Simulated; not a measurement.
# MoS2, r2SCAN: a self-consistent calculation at fixed positions

Program: an electronic-structure code (development build), plane waves with its own PAW datasets. The system is an isolated atom, molecule or cluster in a periodic box.

## Input

Lengths are in Å, energies in eV and positions fractional. Keys for the starting density, mixing and convergence are left out.

```yaml
crystal:
  lattice:
    - [15.04981, 0.0, 0.0]
    - [0.0, 15.04981, 0.0]
    - [0.0, 0.0, 15.04981]
  atoms:
    - { symbol: Mo, position: [0.5, 0.5, 0.5], spin: 2 }
    - { symbol: S, position: [0.619991077, 0.5, 0.583241472] }
    - { symbol: S, position: [0.380008923, 0.5, 0.583241472] }
kpoints:
  mp_grid: { grid: [1, 1, 1], shift: [0.0, 0.0, 0.0] }
magnetization:
  spin_polarized: true
scf:
  occupations: { method: fermi_dirac }
hamiltonian:
  pseudopotentials: { kind: paw }
  xc: r2scan
basis:
  ecutwfc: 500
```

## Result

- Free energy: -6776.1840 eV per cell, -2258.7280 eV per atom (its zero depends on the PAW datasets)
- Energy extrapolated to zero smearing: -6776.1798 eV per cell
- Valence electrons: 26
- k-points at the start of the run: 1
- Spin: collinear
- Total spin moment of the cell: about 2.0 μB

Electrons near each atom are the smooth valence density's integral over a sphere (radii in Å: Mo 1.40, S 1.32). The spheres may overlap, only waves up to 11 Å⁻¹ are summed, and the values aren't ionic charges. The spin moments are the program's own, from other spheres that don't overlap.

| Atom | Electrons | Spin moment, μB |
|---|---|---|
| Mo 1 | 12.55 | 1.26 |
| S 2 | 5.25 | -0.12 |
| S 3 | 5.25 | -0.12 |

Long-wave Fourier components of the smooth valence density, as its integral over the cell times exp(-iG·r), in electrons:

| h k l | d, Å | Re | Im |
|---|---|---|---|
| 0 0 1 | 15.050 | -23.6 | 6.09 |
| 0 1 0 | 15.050 | -25.2 | 0.00 |
| 1 0 0 | 15.050 | -22.0 | 0.00 |
| 0 1 1 | 10.642 | 22.9 | -5.88 |
| 0 1 -1 | 10.642 | 22.9 | 5.88 |
| 1 0 1 | 10.642 | 20.2 | -4.34 |
| 1 0 -1 | 10.642 | 20.2 | 4.34 |
| 1 1 0 | 10.642 | 21.3 | 0.00 |
| 1 -1 0 | 10.642 | 21.3 | 0.00 |
| 1 1 1 | 8.689 | -19.6 | 4.19 |
| 1 1 -1 | 8.689 | -19.6 | -4.19 |
| 1 -1 1 | 8.689 | -19.6 | 4.19 |
| 1 -1 -1 | 8.689 | -19.6 | -4.19 |
| 0 0 2 | 7.525 | 17.8 | -9.50 |

This state isn't known to be the ground state.
